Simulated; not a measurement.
# Mn4Pd8Sb4, BLYP: a self-consistent calculation at fixed positions

Program: an electronic-structure code (development build), plane waves with its own PAW datasets. The cell is a slab in vacuum. It was generated, and needn't be a real material.

## Input

Lengths are in Å, energies in eV and positions fractional. Keys for the starting density, mixing and convergence are left out.

```yaml
crystal:
  lattice:
    - [4.45177, 0.0, 0.0]
    - [0.12336, -6.769167, 0.0]
    - [0.0, 0.0, 20.72823]
  atoms:
    - { symbol: Mn, position: [0.717696, 0.245511, 0.061575], spin: 4.5 }
    - { symbol: Mn, position: [0.311132, 0.733402, 0.170505], spin: 4.5 }
    - { symbol: Mn, position: [0.815771, 0.197053, 0.276171], spin: 4.5 }
    - { symbol: Mn, position: [0.377477, 0.706876, 0.403317], spin: 4.5 }
    - { symbol: Pd, position: [0.266407, 0.470198, 0.045946], spin: 1.0 }
    - { symbol: Pd, position: [0.7915, 0.985093, 0.162115], spin: 1.0 }
    - { symbol: Pd, position: [0.349235, 0.489233, 0.282316], spin: 1.0 }
    - { symbol: Pd, position: [0.816039, 0.979933, 0.407824], spin: 1.0 }
    - { symbol: Pd, position: [0.257997, 0.981952, 0.060634], spin: 1.0 }
    - { symbol: Pd, position: [0.755546, 0.501825, 0.164647], spin: 1.0 }
    - { symbol: Pd, position: [0.331972, 0.974006, 0.280853], spin: 1.0 }
    - { symbol: Pd, position: [0.863908, 0.472449, 0.40375], spin: 1.0 }
    - { symbol: Sb, position: [0.805261, 0.750426, 0.054051] }
    - { symbol: Sb, position: [0.270665, 0.235741, 0.174984] }
    - { symbol: Sb, position: [0.816313, 0.719372, 0.276474] }
    - { symbol: Sb, position: [0.389534, 0.227034, 0.406936] }
kpoints:
  mp_grid: { grid: [4, 3, 1], shift: [0.5, 0.0, 0.0] }
magnetization:
  spin_polarized: true
scf:
  occupations: { method: methfessel_paxton, width: 0.0469 }
hamiltonian:
  pseudopotentials: { kind: paw }
  xc: blyp
basis:
  ecutwfc: 420
```

## Result

- Free energy: -97530.1514 eV per cell, -6095.6345 eV per atom (its zero depends on the PAW datasets)
- Energy extrapolated to zero smearing: -97530.1513 eV per cell
- Valence electrons: 264
- k-points at the start of the run: 6
- Spin: collinear

Electrons near each atom are the smooth valence density's integral over a sphere (radii in Å: Mn 1.40, Pd 1.40, Sb 1.40). The spheres may overlap, only waves up to 11 Å⁻¹ are summed, and the values aren't ionic charges. The spin moments are the program's own, from other spheres that don't overlap.

| Atom | Electrons | Spin moment, μB |
|---|---|---|
| Mn 1 | 14.00 | 3.98 |
| Mn 2 | 14.11 | 3.85 |
| Mn 3 | 14.00 | 3.96 |
| Mn 4 | 13.86 | 4.12 |
| Pd 5 | 17.17 | 0.17 |
| Pd 6 | 17.39 | 0.10 |
| Pd 7 | 17.32 | 0.07 |
| Pd 8 | 17.20 | 0.09 |
| Pd 9 | 17.27 | 0.11 |
| Pd 10 | 17.38 | 0.12 |
| Pd 11 | 17.32 | 0.13 |
| Pd 12 | 17.18 | 0.11 |
| Sb 13 | 13.12 | -0.02 |
| Sb 14 | 13.15 | -0.01 |
| Sb 15 | 13.15 | -0.01 |
| Sb 16 | 13.08 | -0.03 |

Long-wave Fourier components of the smooth valence density, as its integral over the cell times exp(-iG·r), in electrons:

| h k l | d, Å | Re | Im |
|---|---|---|---|
| 0 0 1 | 20.728 | 27.6 | -180 |
| 0 0 2 | 10.364 | -19.2 | -13.3 |
| 0 0 3 | 6.909 | 14.1 | -57.9 |
| 0 1 0 | 6.769 | 0.41 | 1.46 |
| 0 1 1 | 6.435 | 3.19 | -1.32 |
| 0 1 -1 | 6.435 | -1.07 | 2.04 |
| 0 1 2 | 5.667 | -1.92 | -7.31 |
| 0 1 -2 | 5.667 | -2.74 | 0.96 |
| 0 0 4 | 5.182 | -15.8 | -4.38 |
| 0 1 3 | 4.835 | -6.31 | -1.50 |
| 0 1 -3 | 4.835 | -1.75 | -0.95 |
| 1 0 0 | 4.451 | -11.0 | 5.38 |
| 1 0 1 | 4.352 | 6.82 | 1.37 |
| 1 0 -1 | 4.352 | -3.22 | -17.2 |

This state isn't known to be the ground state.
